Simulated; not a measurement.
# Cs2C2Cd2Se6, a composed functional: a self-consistent calculation at fixed positions

Program: an electronic-structure code (development build), plane waves with its own PAW datasets. The cell is a known structure type with other elements put in, at an estimated volume. It was generated, and needn't be a real material.

## Input

Lengths are in Å, energies in eV and positions fractional. Keys for the starting density, mixing and convergence are left out.

```yaml
crystal:
  lattice:
    - [4.015946, 0.0, 0.0]
    - [2.007973, -7.494013, 0.0]
    - [0.0, 0.0, -10.482711]
  atoms:
    - { symbol: Cs, position: [0.74239, 0.51522, 0.75] }
    - { symbol: Cs, position: [0.25761, 0.48478, 0.25] }
    - { symbol: C, position: [0.0, 0.0, 0.0] }
    - { symbol: C, position: [0.0, 0.0, 0.5] }
    - { symbol: Cd, position: [0.45766, 0.08468, 0.75] }
    - { symbol: Cd, position: [0.54234, 0.91532, 0.25] }
    - { symbol: Se, position: [0.37962, 0.24076, 0.95493] }
    - { symbol: Se, position: [0.62038, 0.75924, 0.45493] }
    - { symbol: Se, position: [0.62038, 0.75924, 0.04507] }
    - { symbol: Se, position: [0.37962, 0.24076, 0.54507] }
    - { symbol: Se, position: [0.05921, 0.88158, 0.75] }
    - { symbol: Se, position: [0.94079, 0.11842, 0.25] }
kpoints:
  mp_grid: { grid: [5, 3, 2], shift: [0.0, 0.5, 0.0] }
magnetization:
  spin_polarized: false
scf:
  occupations: { method: fermi_dirac, width: 0.0423 }
  lower_state_search: "off"
hamiltonian:
  pseudopotentials: { kind: paw }
  xc:
    exchange: { pbe: { weight: 1.0, kappa: 1.256, mu: 0.1408 } }
    correlation: pbe
basis:
  ecutwfc: 420
```

## Result

- Free energy: -60639.3013 eV per cell, -5053.2751 eV per atom (its zero depends on the PAW datasets)
- Energy extrapolated to zero smearing: -60639.2518 eV per cell
- Valence electrons: 162
- k-points at the start of the run: 16
- Spin: not polarised

Electrons near each atom are the smooth valence density's integral over a sphere (radii in Å: Cs 1.40, C 1.06, Cd 1.40, Se 1.40). The spheres may overlap, only waves up to 11 Å⁻¹ are summed, and the values aren't ionic charges.

| Atom | Electrons |
|---|---|
| Cs 1 | 6.72 |
| Cs 2 | 6.72 |
| C 3 | 2.92 |
| C 4 | 2.92 |
| Cd 5 | 19.04 |
| Cd 6 | 19.04 |
| Se 7 | 14.85 |
| Se 8 | 14.85 |
| Se 9 | 14.85 |
| Se 10 | 14.85 |
| Se 11 | 14.95 |
| Se 12 | 14.95 |

Long-wave Fourier components of the smooth valence density, as its integral over the cell times exp(-iG·r), in electrons:

| h k l | d, Å | Re | Im |
|---|---|---|---|
| 0 1 0 | 7.494 | 50.0 | 0.00 |
| 0 1 1 | 6.096 | 13.4 | 0.00 |
| 0 1 -1 | 6.096 | -13.4 | 0.00 |
| 0 0 2 | 5.241 | -20.8 | 0.00 |
| 0 1 2 | 4.295 | -28.6 | 0.00 |
| 0 1 -2 | 4.295 | -28.6 | 0.00 |
| 1 0 0 | 3.879 | -38.0 | 0.00 |
| 1 1 0 | 3.879 | -38.0 | 0.00 |
| 0 2 0 | 3.747 | -18.4 | 0.00 |
| 1 0 1 | 3.638 | 17.8 | 0.00 |
| 1 0 -1 | 3.638 | -17.8 | 0.00 |
| 1 1 1 | 3.638 | -17.8 | 0.00 |
| 1 1 -1 | 3.638 | 17.8 | 0.00 |
| 0 2 1 | 3.528 | 5.10 | 0.00 |

This state isn't known to be the ground state.
